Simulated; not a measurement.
# AmO2, PBE +U with spin-orbit coupling: a self-consistent calculation at fixed positions

Program: an electronic-structure code (development build), plane waves with its own PAW datasets. The cell is a known structure type with other elements put in, at an estimated volume, with no exact symmetry. It was generated, and needn't be a real material.

## Input

Lengths are in Å, energies in eV and positions fractional. Keys for the starting density, mixing and convergence are left out.

```yaml
crystal:
  lattice:
    - [0.0, 2.73975088, 2.73975088]
    - [2.73975088, 0.0, 2.73975088]
    - [2.73975088, 2.73975088, 0.0]
  atoms:
    - { symbol: Am, position: [0.00636237, 0.996936948, 0.997335271] }
    - { symbol: O, position: [0.260918744, 0.259221759, 0.251098405] }
    - { symbol: O, position: [0.754618399, 0.753661508, 0.746802575] }
kpoints:
  mp_grid: { grid: [6, 6, 6], shift: [0.0, 0.0, 0.0] }
magnetization:
  noncollinear: true
  spin_orbit: true
scf:
  occupations: { method: fermi_dirac, width: 0.0132 }
hamiltonian:
  pseudopotentials: { kind: paw_fr }
  xc: pbe
  hubbard:
    projectors: all-electron-ortho-atomic
    sites: [{ species: Am, l: f, u_eff: 5.67 }]
basis:
  ecutwfc: 420
```

## Result

- Free energy: -16854.5713 eV per cell, -5618.1904 eV per atom (its zero depends on the PAW datasets)
- Energy extrapolated to zero smearing: -16854.5701 eV per cell
- Valence electrons: 29
- k-points at the start of the run: 112
- Spin: spinor wavefunctions, with every site's spin moment under 0.01 μB

Electrons near each atom are the smooth valence density's integral over a sphere (radii in Å: Am 1.40, O 0.95). The spheres may overlap, only waves up to 11 Å⁻¹ are summed, and the values aren't ionic charges.

| Atom | Electrons |
|---|---|
| Am 1 | 14.25 |
| O 2 | 5.67 |
| O 3 | 5.67 |

Eigenvalues of the Hubbard occupation matrices (spin and orbital together):

- Am 1 5f: 0.02 0.02 0.02 0.02 0.03 0.03 0.05 0.05 0.82 0.82 0.98 0.98 0.99 0.99

Long-wave Fourier components of the smooth valence density, as the integral over the cell of the density times exp(-iG·r), in electrons:

| h k l | d, Å | Re | Im |
|---|---|---|---|
| 0 0 1 | 3.164 | 8.91 | 0.15 |
| 0 1 0 | 3.164 | 8.87 | 0.17 |
| 1 0 0 | 3.164 | 8.84 | -0.35 |
| 1 1 1 | 3.164 | 9.50 | -0.08 |
| 0 1 1 | 2.740 | -0.86 | 0.56 |
| 1 0 1 | 2.740 | -0.86 | 0.18 |
| 1 1 0 | 2.740 | -0.83 | 0.60 |
| 0 1 -1 | 1.937 | 10.0 | -0.26 |
| 1 0 -1 | 1.937 | 10.0 | -0.56 |
| 1 1 2 | 1.937 | 10.0 | -0.39 |
| 1 -1 0 | 1.937 | 10.0 | -0.30 |
| 1 2 1 | 1.937 | 9.98 | -0.65 |
| 2 1 1 | 1.937 | 9.97 | -0.94 |
| 0 1 2 | 1.652 | 3.03 | 0.14 |

A later search on this cell and these settings reached a lower state, so the state above isn't the ground state. An open f shell has many self-consistent states, and a run often ends in a higher one.
